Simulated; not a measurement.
# NiAg2O2, a composed functional: a self-consistent calculation at fixed positions

Program: an electronic-structure code (development build), plane waves with its own PAW datasets. The cell is strained, with displaced atoms. It was generated, and needn't be a real material.

## Input

Lengths are in Å, energies in eV and positions fractional. Keys for the starting density, mixing and convergence are left out.

```yaml
crystal:
  lattice:
    - [2.900871, -0.00346, 0.003905]
    - [-1.453432, 2.511521, 0.005624]
    - [-1.440719, 0.862332, 7.959931]
  atoms:
    - { symbol: Ni, position: [0.97346, 0.972209, 0.011032], spin: 1.4 }
    - { symbol: Ag, position: [0.151959, 0.729403, 0.647781], spin: 0.0 }
    - { symbol: Ag, position: [0.78401, 0.202137, 0.359806], spin: 0.0 }
    - { symbol: O, position: [0.349457, 0.584879, 0.11918], spin: 0.0 }
    - { symbol: O, position: [0.625554, 0.308928, 0.881143], spin: 0.0 }
  symmetry: { detect: false, time_reversal: true }
kpoints:
  mp_grid: { grid: [4, 4, 1], shift: [0, 0, 0] }
magnetization:
  spin_polarized: true
scf:
  occupations: { method: fermi_dirac }
hamiltonian:
  pseudopotentials: { kind: paw }
  xc: { preset: r2scan0, exx: 0.222 }
basis:
  ecutwfc: 500
```

## Result

The hybrid ran on the mesh above. Its free energy and density were then corrected to a 7×7×3 mesh, by adding the change that an r2SCAN run showed between the two meshes.

- Free energy: -22183.8144 eV per cell, -4436.7629 eV per atom (its zero depends on the PAW datasets)
- Valence electrons: 68
- k-points at the start of the run: 10
- Spin: collinear
- Total spin moment of the cell: about 1.0 μB

Electrons near each atom are the smooth valence density's integral over a sphere (radii in Å: Ni 1.38, Ag 1.40, O 0.95). The spheres may overlap, only waves up to 11 Å⁻¹ are summed, and the values aren't ionic charges. The spin moments are the program's own, from other spheres that don't overlap.

| Atom | Electrons | Spin moment, μB |
|---|---|---|
| Ni 1 | 18.73 | 1.12 |
| Ag 2 | 18.07 | 0.00 |
| Ag 3 | 18.09 | 0.00 |
| O 4 | 5.79 | 0.00 |
| O 5 | 5.73 | -0.07 |

Long-wave Fourier components of the smooth valence density, as the integral over the cell of the density times exp(-iG·r), in electrons:

| h k l | d, Å | Re | Im |
|---|---|---|---|
| 0 0 1 | 7.959 | 3.56 | -0.66 |
| 0 0 2 | 3.980 | 8.70 | -1.73 |
| 0 0 3 | 2.653 | 27.9 | -4.07 |
| 1 -1 -1 | 2.501 | 9.79 | 2.37 |
| 1 0 0 | 2.497 | 15.6 | 3.37 |
| 0 1 0 | 2.494 | 9.07 | 0.88 |
| 1 -1 0 | 2.460 | -7.92 | 0.49 |
| 0 1 1 | 2.459 | -5.25 | -1.99 |
| 1 0 -1 | 2.453 | -8.10 | -1.80 |
| 1 -1 -2 | 2.318 | 18.1 | 3.80 |
| 1 0 1 | 2.317 | 13.7 | 2.24 |
| 0 1 -1 | 2.309 | 18.7 | 3.91 |
| 0 1 2 | 2.227 | 34.0 | 5.08 |
| 1 -1 1 | 2.224 | 32.8 | -2.53 |

This state isn't known to be the ground state. The atoms' spin moments are those before the correction to the finer mesh.
